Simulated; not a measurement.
# In2Ag4Tm2, PBE: a self-consistent calculation at fixed positions

Program: an electronic-structure code (development build), plane waves with its own PAW datasets. The cell is strained, with displaced atoms. It was generated, and needn't be a real material.

## Input

Lengths are in Å, energies in eV and positions fractional. Keys for the starting density, mixing and convergence are left out.

```yaml
crystal:
  lattice:
    - [-3.367482, 6.660033, 3.440864]
    - [3.434154, 0.090558, 3.32642]
    - [3.41095, 3.294869, 0.113762]
  atoms:
    - { symbol: In, position: [0.009495, 0.004968, 0.987218] }
    - { symbol: In, position: [0.498633, 0.485125, 0.000867] }
    - { symbol: Ag, position: [0.135276, 0.383813, 0.249118] }
    - { symbol: Ag, position: [0.624392, 0.870409, 0.251524] }
    - { symbol: Ag, position: [0.377954, 0.14881, 0.721544] }
    - { symbol: Ag, position: [0.891748, 0.646505, 0.727742] }
    - { symbol: Tm, position: [0.244822, 0.763609, 0.499217] }
    - { symbol: Tm, position: [0.748278, 0.21857, 0.540487] }
kpoints:
  mp_grid: { grid: [3, 5, 5], shift: [0.5, 0.5, 0.5] }
magnetization:
  spin_polarized: false
scf:
  occupations: { method: fermi_dirac }
  lower_state_search: "off"
hamiltonian:
  pseudopotentials: { kind: paw }
  xc: pbe
basis:
  ecutwfc: 420
```

## Result

- Free energy: -67381.7016 eV per cell, -8422.7127 eV per atom (its zero depends on the PAW datasets)
- Energy extrapolated to zero smearing: -67381.2934 eV per cell
- Valence electrons: 148
- k-points at the start of the run: 38
- Spin: not polarised

Electrons near each atom are the smooth valence density's integral over a sphere (radii in Å: In 1.40, Ag 1.40, Tm 1.40). The spheres may overlap, only waves up to 11 Å⁻¹ are summed, and the values aren't ionic charges.

| Atom | Electrons |
|---|---|
| In 1 | 11.66 |
| In 2 | 11.64 |
| Ag 3 | 18.27 |
| Ag 4 | 18.27 |
| Ag 5 | 18.26 |
| Ag 6 | 18.27 |
| Tm 7 | 21.11 |
| Tm 8 | 21.05 |

Long-wave Fourier components of the smooth valence density, as its integral over the cell times exp(-iG·r), in electrons:

| h k l | d, Å | Re | Im |
|---|---|---|---|
| 1 0 0 | 7.774 | 0.58 | -2.78 |
| 0 1 1 | 4.124 | 0.07 | 0.63 |
| 0 1 0 | 3.945 | 4.10 | -0.09 |
| 1 1 1 | 3.938 | -17.5 | 2.47 |
| 1 0 1 | 3.918 | -4.40 | 2.71 |
| 2 0 0 | 3.887 | -15.7 | -2.71 |
| 1 -1 0 | 3.793 | -14.2 | 0.31 |
| 0 0 1 | 3.759 | -21.5 | 4.68 |
| 1 -1 -1 | 3.405 | -4.45 | 4.07 |
| 1 1 0 | 3.295 | -4.02 | 9.30 |
| 2 0 1 | 3.287 | -4.45 | -2.16 |
| 2 1 1 | 3.112 | -0.56 | -4.99 |
| 2 -1 0 | 3.046 | -6.39 | -2.24 |
| 1 0 -1 | 3.022 | 3.85 | -1.71 |

This state isn't known to be the ground state.
